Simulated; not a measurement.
# Sr2Ni2O4, r2SCAN +U: a self-consistent calculation at fixed positions

Program: an electronic-structure code (development build), plane waves with its own PAW datasets. The cell is strained, with displaced atoms. It was generated, and needn't be a real material.

## Input

Lengths are in Å, energies in eV and positions fractional. Keys for the starting density, mixing and convergence are left out.

```yaml
crystal:
  lattice:
    - [3.574234, -0.038673, -0.02712]
    - [1.875467, -8.238886, 0.004691]
    - [0.029649, 0.008734, -3.623045]
  atoms:
    - { symbol: Sr, position: [0.324906, 0.340455, 0.800538] }
    - { symbol: Sr, position: [0.616756, 0.678791, 0.272936] }
    - { symbol: Ni, position: [0.002313, 0.899, 0.72768], spin: 2.0 }
    - { symbol: Ni, position: [0.980616, 0.114185, 0.251615], spin: -2.0 }
    - { symbol: O, position: [0.968225, 0.119877, 0.710619] }
    - { symbol: O, position: [0.018788, 0.875178, 0.260832] }
    - { symbol: O, position: [0.166328, 0.655279, 0.788016] }
    - { symbol: O, position: [0.773057, 0.383909, 0.215242] }
kpoints:
  mp_grid: { grid: [5, 3, 5], shift: [0.0, 0.0, 0.0] }
magnetization:
  spin_polarized: true
scf:
  occupations: { method: fermi_dirac, width: 0.0622 }
hamiltonian:
  pseudopotentials: { kind: paw }
  xc: r2scan
  hubbard:
    projectors: all-electron-ortho-atomic
    sites: [{ species: Ni, l: d, u: 3.34, j: 0.45 }]
basis:
  ecutwfc: 500
```

## Result

- Free energy: -21076.9887 eV per cell, -2634.6236 eV per atom (its zero depends on the PAW datasets)
- Energy extrapolated to zero smearing: -21076.9884 eV per cell
- Valence electrons: 80
- k-points at the start of the run: 38
- Spin: collinear
- Total spin moment of the cell: about -2.0 μB

Electrons near each atom are the smooth valence density's integral over a sphere (radii in Å: Sr 1.40, Ni 1.38, O 0.95). The spheres may overlap, only waves up to 11 Å⁻¹ are summed, and the values aren't ionic charges. The spin moments are the program's own, from other spheres that don't overlap.

| Atom | Electrons | Spin moment, μB |
|---|---|---|
| Sr 1 | 8.21 | 0.00 |
| Sr 2 | 8.26 | 0.00 |
| Ni 3 | 18.77 | 0.01 |
| Ni 4 | 18.38 | -1.49 |
| O 5 | 5.92 | -0.12 |
| O 6 | 5.88 | -0.07 |
| O 7 | 5.68 | -0.04 |
| O 8 | 5.70 | -0.09 |

Long-wave Fourier components of the smooth valence density, as its integral over the cell times exp(-iG·r), in electrons:

| h k l | d, Å | Re | Im |
|---|---|---|---|
| 0 1 0 | 8.218 | 18.8 | 0.59 |
| 0 2 0 | 4.109 | -1.15 | 0.81 |
| 0 0 1 | 3.623 | -0.53 | -0.52 |
| 1 1 0 | 3.507 | 32.2 | 0.49 |
| 1 0 0 | 3.476 | 34.9 | 1.39 |
| 0 1 -1 | 3.321 | 4.30 | -3.49 |
| 0 1 1 | 3.309 | -13.9 | -1.14 |
| 1 2 0 | 3.023 | 9.69 | 1.02 |
| 1 -1 0 | 2.964 | 25.8 | 1.60 |
| 0 3 0 | 2.739 | -1.94 | -2.73 |
| 0 2 -1 | 2.724 | 14.2 | -0.44 |
| 0 2 1 | 2.711 | -16.3 | 2.01 |
| 1 1 1 | 2.538 | -25.0 | -0.30 |
| 1 0 1 | 2.529 | 10.7 | 0.85 |

This state isn't known to be the ground state.
